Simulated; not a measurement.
# Co2MoB4, PBE: a self-consistent calculation at fixed positions

Program: an electronic-structure code (development build), plane waves with its own PAW datasets. The cell is strained, with displaced atoms. It was generated, and needn't be a real material.

## Input

Lengths are in Å, energies in eV and positions fractional. Keys for the starting density, mixing and convergence are left out.

```yaml
crystal:
  lattice:
    - [0.030263, 0.036224, 3.055095]
    - [3.134952, 0.030377, 0.030875]
    - [1.614351, 6.526979, -1.436672]
  atoms:
    - { symbol: Co, position: [0.174668, 0.819532, 0.36457] }
    - { symbol: Co, position: [0.827478, 0.175111, 0.635655] }
    - { symbol: Mo, position: [0.498949, 0.009842, 0.002337] }
    - { symbol: B, position: [0.371288, 0.628021, 0.742995] }
    - { symbol: B, position: [0.611421, 0.37692, 0.244196] }
    - { symbol: B, position: [0.94737, 0.550661, 0.898507] }
    - { symbol: B, position: [0.055436, 0.440077, 0.103491] }
kpoints:
  mp_grid: { grid: [6, 6, 3], shift: [0.5, 0.5, 0.0] }
magnetization:
  spin_polarized: false
scf:
  occupations: { method: methfessel_paxton, width: 0.026 }
  lower_state_search: "off"
hamiltonian:
  pseudopotentials: { kind: paw }
  xc: pbe
basis:
  ecutwfc: 420
```

## Result

- Free energy: -15830.6215 eV per cell, -2261.5174 eV per atom (its zero depends on the PAW datasets)
- Energy extrapolated to zero smearing: -15830.6215 eV per cell
- Valence electrons: 60
- k-points at the start of the run: 54
- Spin: not polarised

Electrons near each atom are the smooth valence density's integral over a sphere (radii in Å: Co 1.39, Mo 1.40, B 1.15). The spheres may overlap, only waves up to 11 Å⁻¹ are summed, and the values aren't ionic charges.

| Atom | Electrons |
|---|---|
| Co 1 | 16.72 |
| Co 2 | 16.73 |
| Mo 3 | 13.38 |
| B 4 | 3.09 |
| B 5 | 3.21 |
| B 6 | 4.00 |
| B 7 | 4.08 |

Long-wave Fourier components of the smooth valence density, as its integral over the cell times exp(-iG·r), in electrons:

| h k l | d, Å | Re | Im |
|---|---|---|---|
| 0 0 1 | 6.528 | -4.66 | -0.20 |
| 0 0 2 | 3.264 | 2.75 | -0.52 |
| 0 1 1 | 3.061 | 12.9 | -0.57 |
| 0 1 0 | 3.034 | 14.2 | -0.37 |
| 1 0 0 | 2.989 | 4.67 | -0.27 |
| 1 0 -1 | 2.959 | 2.37 | -0.27 |
| 0 1 2 | 2.566 | -15.4 | -0.85 |
| 1 0 1 | 2.527 | -25.8 | 0.35 |
| 0 1 -1 | 2.521 | -15.6 | -0.85 |
| 1 0 -2 | 2.473 | -24.6 | -0.15 |
| 1 1 0 | 2.209 | 15.3 | 0.54 |
| 0 0 3 | 2.176 | 21.6 | -0.26 |
| 1 -1 -1 | 2.166 | 15.1 | -0.79 |
| 1 1 1 | 2.112 | -18.6 | 0.21 |

This state isn't known to be the ground state.
